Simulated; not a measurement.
# O8CsSrNi4, a composed functional: a self-consistent calculation at fixed positions

Program: an electronic-structure code (development build), plane waves with its own PAW datasets. The cell is a known structure type with other elements put in, at an estimated volume. It was generated, and needn't be a real material.

## Input

Lengths are in Å, energies in eV and positions fractional. Keys for the starting density, mixing and convergence are left out.

```yaml
crystal:
  lattice:
    - [5.59951626, 0.0, 0.0]
    - [-2.79975813, 4.8493265, 0.0]
    - [0.0, 0.0, 8.31602177]
  atoms:
    - { symbol: O, position: [0.6667, 0.3333, 0.5] }
    - { symbol: Cs, position: [0.0, 0.0, 0.0] }
    - { symbol: O, position: [0.3333, 0.6667, 0.0] }
    - { symbol: Sr, position: [0.0, 0.0, 0.5] }
    - { symbol: Ni, position: [0.6667, 0.3333, 0.255] }
    - { symbol: Ni, position: [0.6666, 0.3333, 0.745] }
    - { symbol: O, position: [0.515, 0.485, 0.26] }
    - { symbol: O, position: [0.97, 0.485, 0.74] }
    - { symbol: O, position: [0.515, 0.03, 0.26] }
    - { symbol: O, position: [0.515, 0.485, 0.74] }
    - { symbol: O, position: [0.97, 0.485, 0.26] }
    - { symbol: O, position: [0.515, 0.03, 0.74] }
    - { symbol: Ni, position: [0.3333, 0.6667, 0.245] }
    - { symbol: Ni, position: [0.3334, 0.6667, 0.755] }
kpoints:
  mp_grid: { grid: [4, 4, 2], shift: [0.0, 0.0, 0.5] }
magnetization:
  spin_polarized: false
scf:
  occupations: { method: fermi_dirac }
  lower_state_search: "off"
hamiltonian:
  pseudopotentials: { kind: paw }
  xc: { exchange: { rpbe: 0.7, b88: 0.3 }, correlation: pbe }
basis:
  ecutwfc: 420
```

## Result

- Free energy: -37153.1889 eV per cell, -2653.7992 eV per atom (its zero depends on the PAW datasets)
- Energy extrapolated to zero smearing: -37152.9840 eV per cell
- Valence electrons: 139
- k-points at the start of the run: 16
- Spin: not polarised

Electrons near each atom are the smooth valence density's integral over a sphere (radii in Å: O 0.95, Cs 1.40, Sr 1.40, Ni 1.38). The spheres may overlap, only waves up to 11 Å⁻¹ are summed, and the values aren't ionic charges.

| Atom | Electrons |
|---|---|
| O 1 | 5.49 |
| Cs 2 | 6.73 |
| O 3 | 5.50 |
| Sr 4 | 7.84 |
| Ni 5 | 22.47 |
| Ni 6 | 22.47 |
| O 7 | 6.05 |
| O 8 | 6.05 |
| O 9 | 6.05 |
| O 10 | 6.05 |
| O 11 | 6.05 |
| O 12 | 6.05 |
| Ni 13 | 18.81 |
| Ni 14 | 18.81 |

Long-wave Fourier components of the smooth valence density, as its integral over the cell times exp(-iG·r), in electrons:

| h k l | d, Å | Re | Im |
|---|---|---|---|
| 0 0 1 | 8.316 | -3.06 | 0.00 |
| 0 1 0 | 4.849 | -35.8 | -3.88 |
| 1 0 0 | 4.849 | -35.8 | 3.88 |
| 1 -1 0 | 4.849 | -35.8 | -3.88 |
| 0 1 1 | 4.189 | -0.54 | 11.1 |
| 0 1 -1 | 4.189 | -0.54 | 11.1 |
| 1 0 1 | 4.189 | -0.54 | -11.1 |
| 1 0 -1 | 4.189 | -0.54 | -11.1 |
| 1 -1 1 | 4.189 | -0.54 | 11.1 |
| 1 -1 -1 | 4.189 | -0.54 | 11.1 |
| 0 0 2 | 4.158 | -69.4 | 0.00 |
| 0 1 2 | 3.156 | 40.2 | 3.22 |
| 0 1 -2 | 3.156 | 40.2 | 3.22 |
| 1 0 2 | 3.156 | 40.2 | -3.22 |

This state isn't known to be the ground state.
